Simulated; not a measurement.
# FeIr3, PBE with spin-orbit coupling: a self-consistent calculation at fixed positions

Program: an electronic-structure code (development build), plane waves with its own PAW datasets. The cell is a known structure type with other elements put in, then strained and with its atoms displaced. It was generated, and needn't be a real material.

## Input

Lengths are in Å, energies in eV and positions fractional. Keys for the starting density, mixing and convergence are left out.

```yaml
crystal:
  lattice:
    - [3.966422, -0.069482, 0.037156]
    - [-0.069482, 3.74605, 0.017112]
    - [0.037156, 0.017112, 3.935291]
  atoms:
    - { symbol: Fe, position: [0.031637, 0.96333, 0.975226], spin: 4, spin_axis: [0.00944, 0.00435, 0.99995] }
    - { symbol: Ir, position: [0.008551, 0.509336, 0.52252], spin: 1, spin_axis: [0.00944, 0.00435, 0.99995] }
    - { symbol: Ir, position: [0.48124, 0.009104, 0.478974], spin: 1, spin_axis: [0.00944, 0.00435, 0.99995] }
    - { symbol: Ir, position: [0.501653, 0.53917, 0.055266], spin: 1, spin_axis: [0.00944, 0.00435, 0.99995] }
kpoints:
  mp_grid: { grid: [5, 5, 5], shift: [0.5, 0.5, 0.0] }
magnetization:
  noncollinear: true
  spin_orbit: true
scf:
  occupations: { method: fermi_dirac }
hamiltonian:
  pseudopotentials: { kind: paw_fr }
  xc: pbe
basis:
  ecutwfc: 420
```

## Result

- Free energy: -40381.6082 eV per cell, -10095.4020 eV per atom (its zero depends on the PAW datasets)
- Energy extrapolated to zero smearing: -40381.5280 eV per cell
- Valence electrons: 67
- k-points at the start of the run: 125
- Spin: spinor wavefunctions
- Total spin moment of the cell: about (-0.4, 1.6, 2.5) μB

Electrons near each atom are the smooth valence density's integral over a sphere (radii in Å: Fe 1.40, Ir 1.40). The spheres may overlap, only waves up to 11 Å⁻¹ are summed, and the values aren't ionic charges. The spin moments are the program's own, under a smooth weight round each atom that overlaps its neighbours', so an atom can show some of a neighbour's spin and they needn't add up to the total.

| Atom | Electrons | Spin moment (x, y, z), μB |
|---|---|---|
| Fe 1 | 15.80 | -0.31, 1.37, 2.13 |
| Ir 2 | 16.07 | -0.02, 0.08, 0.13 |
| Ir 3 | 16.16 | -0.01, 0.04, 0.07 |
| Ir 4 | 16.15 | -0.01, 0.07, 0.11 |

Long-wave Fourier components of the smooth valence density, as its integral over the cell times exp(-iG·r), in electrons:

| h k l | d, Å | Re | Im |
|---|---|---|---|
| 1 0 0 | 3.964 | 0.50 | -4.56 |
| 0 0 1 | 3.935 | 0.02 | -2.05 |
| 0 1 0 | 3.744 | 0.85 | 5.84 |
| 1 0 1 | 2.820 | 2.14 | 6.93 |
| 1 -1 0 | 2.772 | 0.61 | -4.05 |
| 1 0 -1 | 2.766 | 1.60 | -7.74 |
| 0 1 1 | 2.725 | 2.37 | 6.63 |
| 0 1 -1 | 2.700 | 1.96 | 2.31 |
| 1 1 0 | 2.674 | 1.62 | -1.43 |
| 1 -1 1 | 2.273 | 29.5 | -2.15 |
| 1 -1 -1 | 2.260 | 27.3 | -0.03 |
| 1 1 1 | 2.232 | 27.9 | -2.53 |
| 1 1 -1 | 2.192 | 28.7 | -0.81 |
| 2 0 0 | 1.982 | 24.1 | -2.63 |

This state isn't known to be the ground state.
